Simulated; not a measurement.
# Ta, a composed functional: a self-consistent calculation at fixed positions

Program: an electronic-structure code (development build), plane waves with its own PAW datasets. The system is an isolated atom, molecule or cluster in a periodic box.

## Input

Lengths are in Å, energies in eV and positions fractional. Keys for the starting density, mixing and convergence are left out.

```yaml
crystal:
  lattice:
    - [10.826668, 0.0, 0.0]
    - [0.0, 10.391866, 0.0]
    - [0.0, 0.0, 10.391452]
  atoms:
    - { symbol: Ta, position: [0.5, 0.5, 0.5], spin: -0.4 }
kpoints:
  mp_grid: { grid: [1, 1, 1], shift: [0.0, 0.0, 0.0] }
magnetization:
  spin_polarized: true
scf:
  occupations: { method: gaussian, width: 0.0404 }
hamiltonian:
  pseudopotentials: { kind: paw }
  xc:
    exchange: { pbe: { weight: 1.0, kappa: 1.296, mu: 0.2688 } }
    correlation: lyp
basis:
  ecutwfc: 420
```

## Result

- Free energy: -9996.4442 eV per cell, -9996.4442 eV per atom (its zero depends on the PAW datasets)
- Energy extrapolated to zero smearing: -9996.4442 eV per cell
- Valence electrons: 13
- k-points at the start of the run: 1 (the crystal's symmetry wasn't imposed)
- Spin: collinear
- Total spin moment of the cell: about -3.0 μB

Electrons near each atom are the smooth valence density's integral over a sphere (radii in Å: Ta 1.40). The spheres may overlap, only waves up to 11 Å⁻¹ are summed, and the values aren't ionic charges. The spin moments are the program's own, from other spheres that don't overlap.

| Atom | Electrons | Spin moment, μB |
|---|---|---|
| Ta 1 | 10.72 | -3.00 |

Long-wave Fourier components of the smooth valence density, as its integral over the cell times exp(-iG·r), in electrons:

| h k l | d, Å | Re | Im |
|---|---|---|---|
| 1 0 0 | 10.827 | -12.1 | 0.00 |
| 0 1 0 | 10.392 | -12.1 | 0.00 |
| 0 0 1 | 10.392 | -12.1 | 0.00 |
| 1 1 0 | 7.497 | 11.3 | 0.00 |
| 1 -1 0 | 7.497 | 11.3 | 0.00 |
| 1 0 1 | 7.497 | 11.3 | 0.00 |
| 1 0 -1 | 7.497 | 11.3 | 0.00 |
| 0 1 1 | 7.348 | 11.3 | 0.00 |
| 0 1 -1 | 7.348 | 11.2 | 0.00 |
| 1 1 1 | 6.080 | -10.6 | 0.00 |
| 1 1 -1 | 6.080 | -10.6 | 0.00 |
| 1 -1 1 | 6.080 | -10.6 | 0.00 |
| 1 -1 -1 | 6.080 | -10.6 | 0.00 |
| 2 0 0 | 5.413 | 10.1 | 0.00 |

This state isn't known to be the ground state.
